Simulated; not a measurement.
# Pd2H8Rb4, a composed functional: a self-consistent calculation at fixed positions

Program: an electronic-structure code (development build), plane waves with its own PAW datasets. The cell is strained, with displaced atoms. It was generated, and needn't be a real material.

## Input

Lengths are in Å, energies in eV and positions fractional. Keys for the starting density, mixing and convergence are left out.

```yaml
crystal:
  lattice:
    - [5.973886, 0.01173, -0.023143]
    - [0.01173, 6.079166, -0.016673]
    - [-0.03374, -0.024307, 8.810709]
  atoms:
    - { symbol: Pd, position: [0.996272, 0.982861, 0.005128] }
    - { symbol: Pd, position: [0.499535, 0.46819, 0.491577] }
    - { symbol: H, position: [0.202657, 0.203199, 0.98916] }
    - { symbol: H, position: [0.312248, 0.709988, 0.516266] }
    - { symbol: H, position: [0.789537, 0.789488, 0.018545] }
    - { symbol: H, position: [0.716912, 0.293208, 0.510679] }
    - { symbol: H, position: [0.008101, 0.9992, 0.20529] }
    - { symbol: H, position: [0.47923, 0.500184, 0.708635] }
    - { symbol: H, position: [0.50074, 0.475374, 0.295094] }
    - { symbol: H, position: [0.974968, 0.995028, 0.803291] }
    - { symbol: Rb, position: [0.978784, 0.491421, 0.242084] }
    - { symbol: Rb, position: [0.009004, 0.499508, 0.766533] }
    - { symbol: Rb, position: [0.525756, 0.980742, 0.250209] }
    - { symbol: Rb, position: [0.528659, 0.003909, 0.747028] }
kpoints:
  mp_grid: { grid: [3, 3, 2], shift: [0.0, 0.5, 0.5] }
magnetization:
  spin_polarized: false
scf:
  occupations: { method: fermi_dirac }
  lower_state_search: "off"
hamiltonian:
  pseudopotentials: { kind: paw }
  xc: { exchange: { rpbe: 0.79, rpw86: 0.21 }, correlation: pbe }
basis:
  ecutwfc: 420
```

## Result

- Free energy: -27229.4207 eV per cell, -1944.9586 eV per atom (its zero depends on the PAW datasets)
- Energy extrapolated to zero smearing: -27229.4207 eV per cell
- Valence electrons: 80
- k-points at the start of the run: 9
- Spin: not polarised

Electrons near each atom are the smooth valence density's integral over a sphere (radii in Å: Pd 1.40, H 0.66, Rb 1.40). The spheres may overlap, only waves up to 11 Å⁻¹ are summed, and the values aren't ionic charges.

| Atom | Electrons |
|---|---|
| Pd 1 | 17.38 |
| Pd 2 | 17.34 |
| H 3 | 0.62 |
| H 4 | 0.61 |
| H 5 | 0.66 |
| H 6 | 0.66 |
| H 7 | 0.64 |
| H 8 | 0.60 |
| H 9 | 0.65 |
| H 10 | 0.64 |
| Rb 11 | 7.45 |
| Rb 12 | 7.45 |
| Rb 13 | 7.46 |
| Rb 14 | 7.46 |

Long-wave Fourier components of the smooth valence density, as its integral over the cell times exp(-iG·r), in electrons:

| h k l | d, Å | Re | Im |
|---|---|---|---|
| 0 0 1 | 8.810 | 1.13 | -1.38 |
| 0 1 0 | 6.079 | 0.23 | -1.30 |
| 1 0 0 | 5.974 | 0.07 | 3.29 |
| 0 1 -1 | 5.016 | 30.7 | 4.43 |
| 0 1 1 | 4.991 | 31.6 | 4.98 |
| 1 0 -1 | 4.962 | 32.6 | 0.14 |
| 1 0 1 | 4.927 | 34.9 | 0.68 |
| 0 0 2 | 4.405 | 5.64 | 0.80 |
| 1 1 0 | 4.269 | 9.00 | 5.58 |
| 1 -1 0 | 4.253 | 9.22 | -1.47 |
| 1 1 -1 | 3.856 | -1.77 | 0.04 |
| 1 -1 -1 | 3.832 | 3.56 | 2.90 |
| 1 1 1 | 3.828 | -5.85 | -1.84 |
| 1 -1 1 | 3.827 | 2.23 | 0.02 |

This state isn't known to be the ground state.
